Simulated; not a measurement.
# Ag2F6Rb2, PBE: a self-consistent calculation at fixed positions

Program: an electronic-structure code (development build), plane waves with its own PAW datasets. The cell matches entry 1509323 of the Crystallography Open Database, at 0.990 times its volume per atom.

## Input

Lengths are in Å, energies in eV and positions fractional. Keys for the starting density, mixing and convergence are left out.

```yaml
crystal:
  lattice:
    - [-3.156802, 3.156802, 4.205747]
    - [3.156802, -3.156802, 4.205747]
    - [3.156802, 3.156802, -4.205747]
  atoms:
    - { symbol: Ag, position: [0.5, 0.0, 0.5] }
    - { symbol: Ag, position: [0.0, 0.5, 0.5] }
    - { symbol: F, position: [0.75, 0.25, 0.5] }
    - { symbol: F, position: [0.25, 0.75, 0.5] }
    - { symbol: Rb, position: [0.25, 0.25, 0.0] }
    - { symbol: Rb, position: [0.75, 0.75, 0.0] }
    - { symbol: F, position: [0.73, 0.23, 0.96] }
    - { symbol: F, position: [0.23, 0.27, 0.5] }
    - { symbol: F, position: [0.27, 0.77, 0.04] }
    - { symbol: F, position: [0.77, 0.73, 0.5] }
kpoints:
  mp_grid: { grid: [4, 4, 4], shift: [0.0, 0.0, 0.0] }
magnetization:
  spin_polarized: false
scf:
  occupations: { method: methfessel_paxton, width: 0.1396 }
  lower_state_search: "off"
hamiltonian:
  pseudopotentials: { kind: paw }
  xc: pbe
basis:
  ecutwfc: 420
```

## Result

- Free energy: -26567.8269 eV per cell, -2656.7827 eV per atom (its zero depends on the PAW datasets)
- Energy extrapolated to zero smearing: -26567.8251 eV per cell
- Valence electrons: 98
- k-points at the start of the run: 13
- Spin: not polarised

Electrons near each atom are the smooth valence density's integral over a sphere (radii in Å: Ag 1.40, F 0.96, Rb 1.40). The spheres may overlap, only waves up to 11 Å⁻¹ are summed, and the values aren't ionic charges.

| Atom | Electrons |
|---|---|
| Ag 1 | 18.12 |
| Ag 2 | 18.12 |
| F 3 | 6.68 |
| F 4 | 6.68 |
| Rb 5 | 7.45 |
| Rb 6 | 7.45 |
| F 7 | 6.67 |
| F 8 | 6.67 |
| F 9 | 6.67 |
| F 10 | 6.67 |

Long-wave Fourier components of the smooth valence density, as its integral over the cell times exp(-iG·r), in electrons:

| h k l | d, Å | Re | Im |
|---|---|---|---|
| 0 0 1 | 4.464 | -31.7 | 0.00 |
| 1 -1 0 | 4.464 | -31.7 | 0.00 |
| 1 1 -1 | 4.206 | 31.0 | 0.00 |
| 1 -1 1 | 3.157 | 24.2 | 0.00 |
| 1 -1 -1 | 3.157 | 24.2 | 0.00 |
| 0 2 -1 | 3.061 | -23.3 | 0.00 |
| 2 0 -1 | 3.061 | -23.3 | 0.00 |
| 1 1 0 | 3.061 | -23.3 | 0.00 |
| 1 1 -2 | 3.061 | -23.3 | 0.00 |
| 0 1 -2 | 2.677 | -4.99 | 0.00 |
| 1 0 1 | 2.677 | -4.99 | 0.00 |
| 1 0 -2 | 2.677 | 4.99 | 0.00 |
| 1 -2 0 | 2.677 | -4.99 | 0.00 |
| 1 -2 1 | 2.677 | 4.99 | 0.00 |

This state isn't known to be the ground state.
